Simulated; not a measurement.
# In4Eu2Ta2S4Sn2, a composed functional: a self-consistent calculation at fixed positions

Program: an electronic-structure code (development build), plane waves with its own PAW datasets. The cell is a stack of two films. It was generated, and needn't be a real material.

## Input

Lengths are in Å, energies in eV and positions fractional. Keys for the starting density, mixing and convergence are left out.

```yaml
crystal:
  lattice:
    - [17.084346, 0.077509, -0.070489]
    - [-0.202458, 4.067069, -0.032664]
    - [-0.023037, -0.045776, 5.593332]
  atoms:
    - { symbol: In, position: [0.971872, 0.471576, 0.324651] }
    - { symbol: In, position: [0.234001, 0.094226, 0.281998] }
    - { symbol: In, position: [0.793769, 0.362792, 0.151979] }
    - { symbol: In, position: [0.045163, 0.987847, 0.09858] }
    - { symbol: Eu, position: [0.395035, 0.686593, 0.11159] }
    - { symbol: Eu, position: [0.623357, 0.78457, 0.316016] }
    - { symbol: Ta, position: [0.467116, 0.7957, 0.578026] }
    - { symbol: Ta, position: [0.969378, 0.04837, 0.662262] }
    - { symbol: S, position: [0.380012, 0.357087, 0.664652] }
    - { symbol: S, position: [0.863119, 0.085693, 0.894576] }
    - { symbol: S, position: [0.556107, 0.265908, 0.765246] }
    - { symbol: S, position: [0.065997, 0.483815, 0.555683] }
    - { symbol: Sn, position: [0.223399, 0.411031, 0.599858] }
    - { symbol: Sn, position: [0.70582, 0.188945, 0.823252] }
kpoints:
  mp_grid: { grid: [1, 5, 3], shift: [0.0, 0.0, 0.0] }
magnetization:
  spin_polarized: false
scf:
  occupations: { method: fermi_dirac, width: 0.0504 }
  lower_state_search: "off"
hamiltonian:
  pseudopotentials: { kind: paw }
  xc: { exchange: b88, correlation: pbe }
basis:
  ecutwfc: 420
```

## Result

- Free energy: -75685.4504 eV per cell, -5406.1036 eV per atom (its zero depends on the PAW datasets)
- Energy extrapolated to zero smearing: -75685.2653 eV per cell
- Valence electrons: 164
- k-points at the start of the run: 8
- Spin: not polarised

Electrons near each atom are the smooth valence density's integral over a sphere (radii in Å: In 1.40, Eu 1.40, Ta 1.40, S 1.32, Sn 1.40). The spheres may overlap, only waves up to 11 Å⁻¹ are summed, and the values aren't ionic charges.

| Atom | Electrons |
|---|---|
| In 1 | 12.17 |
| In 2 | 11.75 |
| In 3 | 11.75 |
| In 4 | 11.55 |
| Eu 5 | 14.78 |
| Eu 6 | 14.71 |
| Ta 7 | 11.18 |
| Ta 8 | 11.29 |
| S 9 | 5.45 |
| S 10 | 5.65 |
| S 11 | 5.26 |
| S 12 | 5.71 |
| Sn 13 | 12.47 |
| Sn 14 | 12.34 |

Long-wave Fourier components of the smooth valence density, as its integral over the cell times exp(-iG·r), in electrons:

| h k l | d, Å | Re | Im |
|---|---|---|---|
| 1 0 0 | 17.067 | 2.51 | -0.73 |
| 2 0 0 | 8.533 | 9.46 | 2.51 |
| 3 0 0 | 5.689 | 21.8 | -1.80 |
| 0 0 1 | 5.593 | -8.60 | -12.7 |
| 1 0 -1 | 5.329 | 4.30 | 20.1 |
| 1 0 1 | 5.300 | -1.89 | 11.0 |
| 2 0 -1 | 4.697 | -7.77 | 8.72 |
| 2 0 1 | 4.658 | -10.5 | 13.3 |
| 4 0 0 | 4.267 | 19.6 | 18.3 |
| 0 1 0 | 4.067 | 2.43 | -8.54 |
| 3 0 -1 | 4.006 | -0.15 | -18.9 |
| 1 -1 0 | 3.998 | -2.40 | 30.7 |
| 3 0 1 | 3.970 | 6.02 | -33.9 |
| 1 1 0 | 3.917 | 11.8 | -19.8 |

This state isn't known to be the ground state.
